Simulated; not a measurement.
# Ba2CoO6W, r2SCAN: a self-consistent calculation at fixed positions

Program: an electronic-structure code (development build), plane waves with its own PAW datasets. The cell matches entry 4031514 of the Crystallography Open Database, at 1.005 times its volume per atom.

## Input

Lengths are in Å, energies in eV and positions fractional. Keys for the starting density, mixing and convergence are left out.

```yaml
crystal:
  lattice:
    - [0.0, 4.06044756, 4.06044756]
    - [4.06044756, 0.0, 4.06044756]
    - [4.06044756, 4.06044756, 0.0]
  atoms:
    - { symbol: Ba, position: [0.25, 0.25, 0.25] }
    - { symbol: Ba, position: [0.75, 0.75, 0.75] }
    - { symbol: Co, position: [0.0, 0.0, 0.0] }
    - { symbol: O, position: [0.7375, 0.2625, 0.2625] }
    - { symbol: O, position: [0.2625, 0.7375, 0.2625] }
    - { symbol: O, position: [0.2625, 0.7375, 0.7375] }
    - { symbol: O, position: [0.7375, 0.2625, 0.7375] }
    - { symbol: O, position: [0.2625, 0.2625, 0.7375] }
    - { symbol: O, position: [0.7375, 0.7375, 0.2625] }
    - { symbol: W, position: [0.5, 0.5, 0.5] }
kpoints:
  mp_grid: { grid: [4, 4, 4], shift: [0.0, 0.0, 0.0] }
magnetization:
  spin_polarized: false
scf:
  occupations: { method: fermi_dirac, width: 0.0645 }
  lower_state_search: "off"
hamiltonian:
  pseudopotentials: { kind: paw }
  xc: r2scan
basis:
  ecutwfc: 500
```

## Result

- Free energy: -30878.3019 eV per cell, -3087.8302 eV per atom (its zero depends on the PAW datasets)
- Energy extrapolated to zero smearing: -30878.2656 eV per cell
- Valence electrons: 87
- k-points at the start of the run: 8
- Spin: not polarised

Electrons near each atom are the smooth valence density's integral over a sphere (radii in Å: Ba 1.40, Co 1.39, O 0.95, W 1.40). The spheres may overlap, only waves up to 11 Å⁻¹ are summed, and the values aren't ionic charges.

| Atom | Electrons |
|---|---|
| Ba 1 | 7.41 |
| Ba 2 | 7.41 |
| Co 3 | 16.39 |
| O 4 | 5.76 |
| O 5 | 5.76 |
| O 6 | 5.76 |
| O 7 | 5.76 |
| O 8 | 5.76 |
| O 9 | 5.76 |
| W 10 | 13.45 |

Long-wave Fourier components of the smooth valence density, as its integral over the cell times exp(-iG·r), in electrons:

| h k l | d, Å | Re | Im |
|---|---|---|---|
| 0 0 1 | 4.689 | 1.97 | 0.00 |
| 0 1 0 | 4.689 | 1.97 | 0.00 |
| 1 0 0 | 4.689 | 1.97 | 0.00 |
| 1 1 1 | 4.689 | 1.97 | 0.00 |
| 0 1 1 | 4.060 | 23.3 | 0.00 |
| 1 0 1 | 4.060 | 23.3 | 0.00 |
| 1 1 0 | 4.060 | 23.3 | 0.00 |
| 0 1 -1 | 2.871 | 16.7 | 0.00 |
| 1 0 -1 | 2.871 | 16.7 | 0.00 |
| 1 1 2 | 2.871 | 16.7 | 0.00 |
| 1 2 1 | 2.871 | 16.7 | 0.00 |
| 1 -1 0 | 2.871 | 16.7 | 0.00 |
| 2 1 1 | 2.871 | 16.7 | 0.00 |
| 0 1 2 | 2.449 | 6.27 | 0.00 |

This state isn't known to be the ground state.
